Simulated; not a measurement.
# ReBr6MgHf2, a composed functional: a self-consistent calculation at fixed positions

Program: an electronic-structure code (development build), plane waves with its own PAW datasets. The cell is a known structure type with other elements put in, then strained and with its atoms displaced. It was generated, and needn't be a real material.

## Input

Lengths are in Å, energies in eV and positions fractional. Keys for the starting density, mixing and convergence are left out.

```yaml
crystal:
  lattice:
    - [-0.002441, 6.55882, 0.133251]
    - [6.842101, -0.002441, -0.023911]
    - [3.436835, 3.18343, -4.91688]
  atoms:
    - { symbol: Re, position: [0.002034, 0.980834, 0.000127] }
    - { symbol: Br, position: [0.233309, 0.263664, 0.00721] }
    - { symbol: Br, position: [0.24819, 0.746128, 0.985486] }
    - { symbol: Br, position: [0.776246, 0.74845, 0.004801] }
    - { symbol: Br, position: [0.778979, 0.257846, 0.983178] }
    - { symbol: Mg, position: [0.49288, 0.512237, 0.012171] }
    - { symbol: Br, position: [0.256578, 0.232736, 0.525309] }
    - { symbol: Br, position: [0.75172, 0.754861, 0.480729] }
    - { symbol: Hf, position: [0.735173, 0.217249, 0.52227] }
    - { symbol: Hf, position: [0.243855, 0.746472, 0.50472] }
kpoints:
  mp_grid: { grid: [3, 3, 4], shift: [0.5, 0.0, 0.5] }
magnetization:
  spin_polarized: false
scf:
  occupations: { method: fermi_dirac }
  lower_state_search: "off"
hamiltonian:
  pseudopotentials: { kind: paw }
  xc: { exchange: r2scan, correlation: pbe }
basis:
  ecutwfc: 500
```

## Result

- Free energy: -61015.0784 eV per cell, -6101.5078 eV per atom (its zero depends on the PAW datasets)
- Energy extrapolated to zero smearing: -61014.9224 eV per cell
- Valence electrons: 119
- k-points at the start of the run: 18
- Spin: not polarised

Electrons near each atom are the smooth valence density's integral over a sphere (radii in Å: Re 1.40, Br 1.40, Mg 1.40, Hf 1.40). The spheres may overlap, only waves up to 11 Å⁻¹ are summed, and the values aren't ionic charges.

| Atom | Electrons |
|---|---|
| Re 1 | 14.56 |
| Br 2 | 6.32 |
| Br 3 | 6.52 |
| Br 4 | 6.65 |
| Br 5 | 6.35 |
| Mg 6 | 9.37 |
| Br 7 | 6.36 |
| Br 8 | 6.32 |
| Hf 9 | 23.55 |
| Hf 10 | 23.55 |

Long-wave Fourier components of the smooth valence density, as its integral over the cell times exp(-iG·r), in electrons:

| h k l | d, Å | Re | Im |
|---|---|---|---|
| 0 1 1 | 5.654 | 2.02 | 2.81 |
| 0 1 0 | 5.617 | 7.66 | 2.69 |
| 1 0 0 | 5.574 | 4.89 | -0.76 |
| 1 0 1 | 5.375 | 6.38 | -0.03 |
| 0 0 1 | 4.968 | -12.9 | 3.82 |
| 1 -1 0 | 4.735 | -13.5 | 1.70 |
| 1 1 1 | 4.732 | -13.2 | -2.72 |
| 1 -1 -1 | 3.486 | 47.1 | 3.50 |
| 1 1 0 | 3.468 | 46.3 | 7.20 |
| 0 2 1 | 3.421 | 45.9 | 6.54 |
| 1 1 2 | 3.387 | 46.9 | 1.89 |
| 1 -1 1 | 3.372 | 46.2 | -5.58 |
| 2 0 1 | 3.277 | 46.3 | 2.26 |
| 1 0 -1 | 3.004 | 4.92 | -0.66 |

This state isn't known to be the ground state.
